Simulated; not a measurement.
# Ba2Si12, PBE: a self-consistent calculation at fixed positions

Program: an electronic-structure code (development build), plane waves with its own PAW datasets. The cell is strained, with displaced atoms. It was generated, and needn't be a real material.

## Input

Lengths are in Å, energies in eV and positions fractional. Keys for the starting density, mixing and convergence are left out.

```yaml
crystal:
  lattice:
    - [4.633212, 0.002798, 0.03216]
    - [2.313367, -5.318089, 0.040732]
    - [-0.085902, 0.05689, -12.046368]
  atoms:
    - { symbol: Ba, position: [0.283404, 0.441873, 0.745768] }
    - { symbol: Ba, position: [0.709108, 0.551369, 0.248887] }
    - { symbol: Si, position: [0.247955, 0.510528, 0.463338] }
    - { symbol: Si, position: [0.768978, 0.481229, 0.969511] }
    - { symbol: Si, position: [0.762265, 0.49352, 0.532615] }
    - { symbol: Si, position: [0.244555, 0.508776, 0.039536] }
    - { symbol: Si, position: [0.561735, 0.884785, 0.64691] }
    - { symbol: Si, position: [0.443743, 0.1118, 0.149888] }
    - { symbol: Si, position: [0.464856, 0.106779, 0.357891] }
    - { symbol: Si, position: [0.564525, 0.894146, 0.851496] }
    - { symbol: Si, position: [0.039874, 0.930377, 0.406438] }
    - { symbol: Si, position: [0.976815, 0.050569, 0.904819] }
    - { symbol: Si, position: [0.975574, 0.049619, 0.591855] }
    - { symbol: Si, position: [0.008446, 0.954594, 0.103129] }
kpoints:
  mp_grid: { grid: [4, 4, 2], shift: [0.5, 0.0, 0.0] }
magnetization:
  spin_polarized: false
scf:
  occupations: { method: fermi_dirac }
  lower_state_search: "off"
hamiltonian:
  pseudopotentials: { kind: paw }
  xc: pbe
basis:
  ecutwfc: 420
```

## Result

- Free energy: -19529.8758 eV per cell, -1394.9911 eV per atom (its zero depends on the PAW datasets)
- Energy extrapolated to zero smearing: -19529.8124 eV per cell
- Valence electrons: 68
- k-points at the start of the run: 16
- Spin: not polarised

Electrons near each atom are the smooth valence density's integral over a sphere (radii in Å: Ba 1.40, Si 1.40). The spheres may overlap, only waves up to 11 Å⁻¹ are summed, and the values aren't ionic charges.

| Atom | Electrons |
|---|---|
| Ba 1 | 7.40 |
| Ba 2 | 7.42 |
| Si 3 | 3.44 |
| Si 4 | 3.33 |
| Si 5 | 3.37 |
| Si 6 | 3.34 |
| Si 7 | 3.31 |
| Si 8 | 3.31 |
| Si 9 | 3.28 |
| Si 10 | 3.27 |
| Si 11 | 3.42 |
| Si 12 | 3.31 |
| Si 13 | 3.35 |
| Si 14 | 3.30 |

Long-wave Fourier components of the smooth valence density, as its integral over the cell times exp(-iG·r), in electrons:

| h k l | d, Å | Re | Im |
|---|---|---|---|
| 0 0 1 | 12.045 | -0.53 | -0.44 |
| 0 0 2 | 6.022 | -2.99 | -0.68 |
| 0 1 0 | 5.319 | -5.01 | -0.11 |
| 0 1 -1 | 4.883 | -1.15 | -0.76 |
| 0 1 1 | 4.849 | 1.28 | -0.28 |
| 1 0 0 | 4.250 | -1.69 | 0.36 |
| 1 1 0 | 4.245 | -0.81 | 0.54 |
| 1 1 -1 | 4.025 | 5.65 | 0.54 |
| 1 0 -1 | 4.019 | -5.50 | 0.07 |
| 0 0 3 | 4.015 | -0.33 | -0.38 |
| 0 1 -2 | 4.005 | 3.78 | -0.36 |
| 1 0 1 | 3.996 | 5.93 | 0.68 |
| 1 1 1 | 3.983 | -5.78 | -0.94 |
| 0 1 2 | 3.969 | 3.42 | 0.52 |

This state isn't known to be the ground state.
